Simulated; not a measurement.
# C2BH5, a composed functional: a self-consistent calculation at fixed positions

Program: an electronic-structure code (development build), plane waves with its own PAW datasets. The system is an isolated atom, molecule or cluster in a periodic box.

## Input

Lengths are in Å, energies in eV and positions fractional. Keys for the starting density, mixing and convergence are left out.

```yaml
crystal:
  lattice:
    - [12.224791, 0.0, 0.0]
    - [0.0, 11.888623, 0.0]
    - [0.0, 0.0, 12.689081]
  atoms:
    - { symbol: C, position: [0.55151763, 0.496807904, 0.604596466], spin: 1.0 }
    - { symbol: B, position: [0.462271697, 0.447952202, 0.525884887] }
    - { symbol: C, position: [0.470806622, 0.484042554, 0.397450007], spin: 1.0 }
    - { symbol: H, position: [0.620422678, 0.504400751, 0.567630072] }
    - { symbol: H, position: [0.519159061, 0.582845747, 0.638242494] }
    - { symbol: H, position: [0.379577322, 0.417154253, 0.55474554] }
    - { symbol: H, position: [0.416498867, 0.431021557, 0.361757506] }
    - { symbol: H, position: [0.54954552, 0.472572783, 0.379311386] }
kpoints:
  mp_grid: { grid: [1, 1, 1], shift: [0.0, 0.0, 0.0] }
magnetization:
  spin_polarized: true
scf:
  occupations: { method: fermi_dirac, width: 0.0417 }
hamiltonian:
  pseudopotentials: { kind: paw }
  xc: { exchange: rpw86, correlation: pbe }
basis:
  ecutwfc: 420
```

## Result

- Free energy: -743.7014 eV per cell, -92.9627 eV per atom (its zero depends on the PAW datasets)
- Energy extrapolated to zero smearing: -743.7014 eV per cell
- Valence electrons: 16
- k-points at the start of the run: 1
- Spin: collinear
- Total spin moment of the cell: about 0.0 μB

Electrons near each atom are the smooth valence density's integral over a sphere (radii in Å: C 1.06, B 1.15, H 0.66). The spheres may overlap, only waves up to 11 Å⁻¹ are summed, and the values aren't ionic charges. The spin moments are the program's own, from other spheres that don't overlap.

| Atom | Electrons | Spin moment, μB |
|---|---|---|
| C 1 | 4.20 | -0.11 |
| B 2 | 3.32 | 0.00 |
| C 3 | 4.23 | 0.11 |
| H 4 | 1.05 | 0.00 |
| H 5 | 0.76 | 0.01 |
| H 6 | 0.85 | -0.01 |
| H 7 | 0.96 | 0.00 |
| H 8 | 1.00 | 0.00 |

Long-wave Fourier components of the smooth valence density, as its integral over the cell times exp(-iG·r), in electrons:

| h k l | d, Å | Re | Im |
|---|---|---|---|
| 0 0 1 | 12.689 | -12.7 | 0.60 |
| 1 0 0 | 12.225 | -14.4 | -0.27 |
| 0 1 0 | 11.889 | -14.9 | -1.92 |
| 1 0 1 | 8.804 | 10.1 | -0.05 |
| 1 0 -1 | 8.804 | 12.8 | 0.72 |
| 0 1 1 | 8.676 | 11.3 | 1.20 |
| 0 1 -1 | 8.676 | 12.5 | 2.20 |
| 1 1 0 | 8.523 | 12.6 | 1.74 |
| 1 -1 0 | 8.523 | 14.2 | -1.54 |
| 1 1 1 | 7.075 | -8.11 | -1.37 |
| 1 1 -1 | 7.075 | -11.8 | -1.90 |
| 1 -1 1 | 7.075 | -10.6 | 1.61 |
| 1 -1 -1 | 7.075 | -12.1 | 0.93 |
| 0 0 2 | 6.345 | 5.25 | -1.22 |

This state isn't known to be the ground state.
